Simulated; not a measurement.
# Ni3RhSi4, PBE: a self-consistent calculation at fixed positions

Program: an electronic-structure code (development build), plane waves with its own PAW datasets. The cell is a crystal's, with a point defect. It was generated, and needn't be a real material.

## Input

Lengths are in Å, energies in eV and positions fractional. Keys for the starting density, mixing and convergence are left out.

```yaml
crystal:
  lattice:
    - [5.377986, -0.007678, 0.010938]
    - [-0.004943, 3.451691, -0.000781]
    - [0.011856, -0.001315, 5.741038]
  atoms:
    - { symbol: Ni, position: [0.994994, 0.229714, 0.184208] }
    - { symbol: Rh, position: [0.487874, 0.694841, 0.675476] }
    - { symbol: Ni, position: [0.499292, 0.2569, 0.302632] }
    - { symbol: Ni, position: [0.997294, 0.752996, 0.823532] }
    - { symbol: Si, position: [0.294419, 0.716672, 0.062822] }
    - { symbol: Si, position: [0.163157, 0.224123, 0.60949] }
    - { symbol: Si, position: [0.823882, 0.793074, 0.421741] }
    - { symbol: Si, position: [0.699682, 0.270177, 0.922409] }
kpoints:
  mp_grid: { grid: [4, 5, 3], shift: [0.0, 0.0, 0.0] }
magnetization:
  spin_polarized: false
scf:
  occupations: { method: fermi_dirac }
  lower_state_search: "off"
hamiltonian:
  pseudopotentials: { kind: paw }
  xc: pbe
basis:
  ecutwfc: 420
```

## Result

- Free energy: -26468.8811 eV per cell, -3308.6101 eV per atom (its zero depends on the PAW datasets)
- Energy extrapolated to zero smearing: -26468.8359 eV per cell
- Valence electrons: 87
- k-points at the start of the run: 31
- Spin: not polarised

Electrons near each atom are the smooth valence density's integral over a sphere (radii in Å: Ni 1.38, Rh 1.40, Si 1.40). The spheres may overlap, only waves up to 11 Å⁻¹ are summed, and the values aren't ionic charges.

| Atom | Electrons |
|---|---|
| Ni 1 | 18.05 |
| Rh 2 | 16.66 |
| Ni 3 | 17.83 |
| Ni 4 | 18.30 |
| Si 5 | 3.69 |
| Si 6 | 3.65 |
| Si 7 | 3.61 |
| Si 8 | 3.69 |

Long-wave Fourier components of the smooth valence density, as its integral over the cell times exp(-iG·r), in electrons:

| h k l | d, Å | Re | Im |
|---|---|---|---|
| 0 0 1 | 5.741 | 2.39 | -2.06 |
| 1 0 0 | 5.378 | 2.78 | -0.32 |
| 1 0 1 | 3.933 | 22.4 | 3.18 |
| 1 0 -1 | 3.917 | 19.7 | -2.29 |
| 0 1 0 | 3.452 | -2.43 | -3.20 |
| 0 1 -1 | 2.959 | 46.1 | 4.51 |
| 0 1 1 | 2.958 | -42.2 | -3.57 |
| 1 -1 0 | 2.909 | 5.35 | -3.18 |
| 1 1 0 | 2.901 | 7.50 | 4.21 |
| 0 0 2 | 2.870 | -31.9 | 0.65 |
| 2 0 0 | 2.689 | 46.1 | 2.70 |
| 1 -1 1 | 2.597 | 0.26 | 0.38 |
| 1 -1 -1 | 2.592 | -5.52 | -1.61 |
| 1 1 1 | 2.591 | -1.99 | 1.50 |

This state isn't known to be the ground state.
